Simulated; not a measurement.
# La2Au2Ge2, a composed functional: a self-consistent calculation at fixed positions

Program: an electronic-structure code (development build), plane waves with its own PAW datasets. The cell matches entry 1510164 of the Crystallography Open Database, at 1.042 times its volume per atom.

## Input

Lengths are in Å, energies in eV and positions fractional. Keys for the starting density, mixing and convergence are left out.

```yaml
crystal:
  lattice:
    - [4.524254, 0.0, 0.0]
    - [-2.262127, 3.918124, 0.0]
    - [0.0, 0.0, 8.274356]
  atoms:
    - { symbol: La, position: [0.0, 0.0, 0.0096] }
    - { symbol: La, position: [0.0, 0.0, 0.5096] }
    - { symbol: Au, position: [0.3333, 0.6667, 0.25] }
    - { symbol: Au, position: [0.6666, 0.3333, 0.75] }
    - { symbol: Ge, position: [0.3333, 0.6667, 0.7773] }
    - { symbol: Ge, position: [0.6666, 0.3333, 0.2773] }
kpoints:
  mp_grid: { grid: [3, 3, 1], shift: [0, 0, 0] }
magnetization:
  spin_polarized: false
scf:
  occupations: { method: fermi_dirac, width: 0.0134 }
hamiltonian:
  pseudopotentials: { kind: paw }
  xc: { preset: r2scan0, exx: 0.143 }
basis:
  ecutwfc: 500
```

## Result

The hybrid ran on the mesh above. Its free energy and density were then corrected to a 5×5×2 mesh, by adding the change that an r2SCAN run showed between the two meshes.

- Free energy: -47463.4396 eV per cell, -7910.5733 eV per atom (its zero depends on the PAW datasets)
- Valence electrons: 88
- k-points at the start of the run: 4
- Spin: not polarised

Electrons near each atom are the smooth valence density's integral over a sphere (radii in Å: La 1.40, Au 1.40, Ge 1.40). The spheres may overlap, only waves up to 11 Å⁻¹ are summed, and the values aren't ionic charges.

| Atom | Electrons |
|---|---|
| La 1 | 8.08 |
| La 2 | 8.08 |
| Au 3 | 18.00 |
| Au 4 | 18.00 |
| Ge 5 | 13.05 |
| Ge 6 | 13.05 |

Long-wave Fourier components of the smooth valence density, as its integral over the cell times exp(-iG·r), in electrons:

| h k l | d, Å | Re | Im |
|---|---|---|---|
| 0 0 2 | 4.137 | -38.4 | 6.16 |
| 0 1 0 | 3.918 | -13.9 | 0.00 |
| 1 0 0 | 3.918 | -13.9 | -0.01 |
| 1 -1 0 | 3.918 | -13.9 | -0.01 |
| 0 1 1 | 3.541 | 4.99 | 3.19 |
| 0 1 -1 | 3.541 | -4.99 | 3.19 |
| 1 0 1 | 3.541 | -4.99 | -3.20 |
| 1 0 -1 | 3.541 | 4.99 | -3.19 |
| 1 -1 1 | 3.541 | 4.99 | 3.20 |
| 1 -1 -1 | 3.541 | -4.99 | 3.19 |
| 0 1 2 | 2.845 | 27.0 | -4.03 |
| 0 1 -2 | 2.845 | 27.0 | 4.03 |
| 1 0 2 | 2.845 | 27.0 | -4.03 |
| 1 0 -2 | 2.845 | 27.0 | 4.04 |

This state isn't known to be the ground state.
